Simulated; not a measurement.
# Sr14Zn7N14, r2SCAN: a self-consistent calculation at fixed positions

Program: an electronic-structure code (development build), plane waves with its own PAW datasets. The cell is a slab in vacuum. It was generated, and needn't be a real material.

## Input

Lengths are in Å, energies in eV and positions fractional. Keys for the starting density, mixing and convergence are left out.

```yaml
crystal:
  lattice:
    - [3.756454, 0.0, 0.0]
    - [1.912781, 6.543517, 0.0]
    - [0.0, 0.0, 40.95514972]
  atoms:
    - { symbol: Sr, position: [0.259527, 0.464102, 0.26636223] }
    - { symbol: Sr, position: [0.172023, 0.625073, 0.35578108] }
    - { symbol: Sr, position: [0.082029, 0.783256, 0.44079296] }
    - { symbol: Sr, position: [0.96556, 0.961055, 0.52901241] }
    - { symbol: Sr, position: [0.924984, 0.09859, 0.61772896] }
    - { symbol: Sr, position: [0.837908, 0.291747, 0.70249872] }
    - { symbol: Sr, position: [0.70494, 0.474055, 0.79245589] }
    - { symbol: Sr, position: [0.627901, 0.685349, 0.20754411] }
    - { symbol: Sr, position: [0.580192, 0.867612, 0.29547422] }
    - { symbol: Sr, position: [0.488128, 0.044741, 0.37944123] }
    - { symbol: Sr, position: [0.371578, 0.225859, 0.46747867] }
    - { symbol: Sr, position: [0.26671, 0.371327, 0.55765906] }
    - { symbol: Sr, position: [0.165569, 0.536557, 0.64473148] }
    - { symbol: Sr, position: [0.123547, 0.707089, 0.7296326] }
    - { symbol: Zn, position: [0.968131, 0.086616, 0.23922577] }
    - { symbol: Zn, position: [0.89761, 0.255045, 0.32557099] }
    - { symbol: Zn, position: [0.775338, 0.421771, 0.41041802] }
    - { symbol: Zn, position: [0.677228, 0.575232, 0.49857995] }
    - { symbol: Zn, position: [0.610302, 0.741161, 0.58526944] }
    - { symbol: Zn, position: [0.569981, 0.910691, 0.67332491] }
    - { symbol: Zn, position: [0.421245, 0.076074, 0.76064888] }
    - { symbol: "N", position: [0.103858, 0.797501, 0.24988134] }
    - { symbol: "N", position: [0.017808, 0.987396, 0.3374002] }
    - { symbol: "N", position: [0.897333, 0.131833, 0.42359861] }
    - { symbol: "N", position: [0.851284, 0.312889, 0.51154675] }
    - { symbol: "N", position: [0.729652, 0.487988, 0.60240884] }
    - { symbol: "N", position: [0.644706, 0.661166, 0.6881213] }
    - { symbol: "N", position: [0.530791, 0.832252, 0.77514306] }
    - { symbol: "N", position: [0.842158, 0.368294, 0.22336562] }
    - { symbol: "N", position: [0.738245, 0.522533, 0.31278619] }
    - { symbol: "N", position: [0.67727, 0.661942, 0.39969806] }
    - { symbol: "N", position: [0.562859, 0.859637, 0.48692587] }
    - { symbol: "N", position: [0.457133, 0.027885, 0.57577722] }
    - { symbol: "N", position: [0.353238, 0.18425, 0.66424823] }
    - { symbol: "N", position: [0.291124, 0.341543, 0.74767864] }
kpoints:
  mp_grid: { grid: [5, 3, 1], shift: [0.5, 0.5, 0.0] }
magnetization:
  spin_polarized: false
scf:
  occupations: { method: fermi_dirac }
  lower_state_search: "off"
hamiltonian:
  pseudopotentials: { kind: paw }
  xc: r2scan
efield:
  axis: 3
  dipole_correction: true
basis:
  ecutwfc: 500
```

## Result

- Free energy: -78456.8149 eV per cell, -2241.6233 eV per atom (its zero depends on the PAW datasets)
- Energy extrapolated to zero smearing: -78456.7770 eV per cell
- Valence electrons: 294
- k-points at the start of the run: 8
- Spin: not polarised

Electrons near each atom are the smooth valence density's integral over a sphere (radii in Å: Sr 1.40, Zn 1.40, N 1.02). The spheres may overlap, only waves up to 11 Å⁻¹ are summed, and the values aren't ionic charges.

| Atom | Electrons |
|---|---|
| Sr 1 | 8.23 |
| Sr 2 | 8.19 |
| Sr 3 | 8.18 |
| Sr 4 | 8.17 |
| Sr 5 | 8.15 |
| Sr 6 | 8.20 |
| Sr 7 | 8.07 |
| Sr 8 | 8.24 |
| Sr 9 | 8.18 |
| Sr 10 | 8.17 |
| Sr 11 | 8.15 |
| Sr 12 | 8.18 |
| Sr 13 | 8.21 |
| Sr 14 | 8.17 |
| Zn 15 | 11.58 |
| Zn 16 | 12.09 |
| Zn 17 | 12.38 |
| Zn 18 | 11.95 |
| Zn 19 | 11.98 |
| Zn 20 | 12.22 |
| Zn 21 | 12.34 |
| N 22 | 4.81 |
| N 23 | 4.88 |
| N 24 | 4.78 |
| N 25 | 4.87 |
| N 26 | 4.85 |
| N 27 | 4.93 |
| N 28 | 4.82 |
| N 29 | 4.74 |
| N 30 | 4.86 |
| N 31 | 5.02 |
| N 32 | 4.77 |
| N 33 | 4.82 |
| N 34 | 4.86 |
| N 35 | 4.83 |

Long-wave Fourier components of the smooth valence density, as its integral over the cell times exp(-iG·r), in electrons:

| h k l | d, Å | Re | Im |
|---|---|---|---|
| 0 0 1 | 40.955 | -144 | -0.87 |
| 0 0 2 | 20.478 | -50.1 | 0.21 |
| 0 0 3 | 13.652 | 27.8 | -0.42 |
| 0 0 4 | 10.239 | 36.1 | 1.67 |
| 0 0 5 | 8.191 | 5.43 | -0.41 |
| 0 0 6 | 6.826 | -21.9 | -2.35 |
| 0 1 0 | 6.543 | -4.54 | 2.31 |
| 0 1 1 | 6.462 | 1.84 | 3.30 |
| 0 1 -1 | 6.462 | 2.26 | -4.36 |
| 0 1 2 | 6.233 | 3.20 | -3.94 |
| 0 1 -2 | 6.233 | -10.7 | 5.40 |
| 0 1 3 | 5.901 | 1.44 | -0.57 |
| 0 1 -3 | 5.901 | 11.7 | -3.98 |
| 0 0 7 | 5.851 | -19.1 | 1.80 |

This state isn't known to be the ground state.
